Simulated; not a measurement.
# CoTa, PBE: a self-consistent calculation at fixed positions

Program: an electronic-structure code (development build), plane waves with its own PAW datasets. The system is an isolated atom, molecule or cluster in a periodic box.

## Input

Lengths are in Å, energies in eV and positions fractional. Keys for the starting density, mixing and convergence are left out.

```yaml
crystal:
  lattice:
    - [13.069236, 0.0, 0.0]
    - [0.0, 11.291745, 0.0]
    - [0.0, 0.0, 14.055889]
  atoms:
    - { symbol: Co, position: [0.606886702, 0.445540103, 0.356952563], spin: 3.0 }
    - { symbol: Ta, position: [0.393113298, 0.554459897, 0.643047437], spin: 3.0 }
kpoints:
  mp_grid: { grid: [1, 1, 1], shift: [0.0, 0.0, 0.0] }
magnetization:
  spin_polarized: true
scf:
  occupations: { method: fermi_dirac }
hamiltonian:
  pseudopotentials: { kind: paw }
  xc: pbe
basis:
  ecutwfc: 420
```

## Result

- Free energy: -15045.4116 eV per cell, -7522.7058 eV per atom (its zero depends on the PAW datasets)
- Energy extrapolated to zero smearing: -15045.2687 eV per cell
- Valence electrons: 30
- k-points at the start of the run: 1
- Spin: collinear
- Total spin moment of the cell: about 6.0 μB

Electrons near each atom are the smooth valence density's integral over a sphere (radii in Å: Co 1.39, Ta 1.40). The spheres may overlap, only waves up to 11 Å⁻¹ are summed, and the values aren't ionic charges. The spin moments are the program's own, from other spheres that don't overlap.

| Atom | Electrons | Spin moment, μB |
|---|---|---|
| Co 1 | 15.72 | 2.89 |
| Ta 2 | 10.73 | 2.97 |

Long-wave Fourier components of the smooth valence density, as its integral over the cell times exp(-iG·r), in electrons:

| h k l | d, Å | Re | Im |
|---|---|---|---|
| 0 0 1 | 14.056 | -18.2 | -3.31 |
| 1 0 0 | 13.069 | -22.7 | 2.65 |
| 0 1 0 | 11.292 | -27.1 | -1.45 |
| 1 0 1 | 9.571 | 27.5 | 1.00 |
| 1 0 -1 | 9.571 | 0.04 | -4.45 |
| 0 1 1 | 8.803 | 9.08 | 4.27 |
| 0 1 -1 | 8.803 | 23.8 | -2.38 |
| 1 1 0 | 8.544 | 26.4 | -1.47 |
| 1 -1 0 | 8.544 | 14.8 | -3.85 |
| 1 1 1 | 7.301 | -22.9 | -2.53 |
| 1 1 -1 | 7.301 | -9.15 | 4.42 |
| 1 -1 1 | 7.301 | -27.0 | 0.54 |
| 1 -1 -1 | 7.301 | 9.08 | 4.43 |
| 0 0 2 | 7.028 | -6.04 | 4.62 |

This state isn't known to be the ground state.
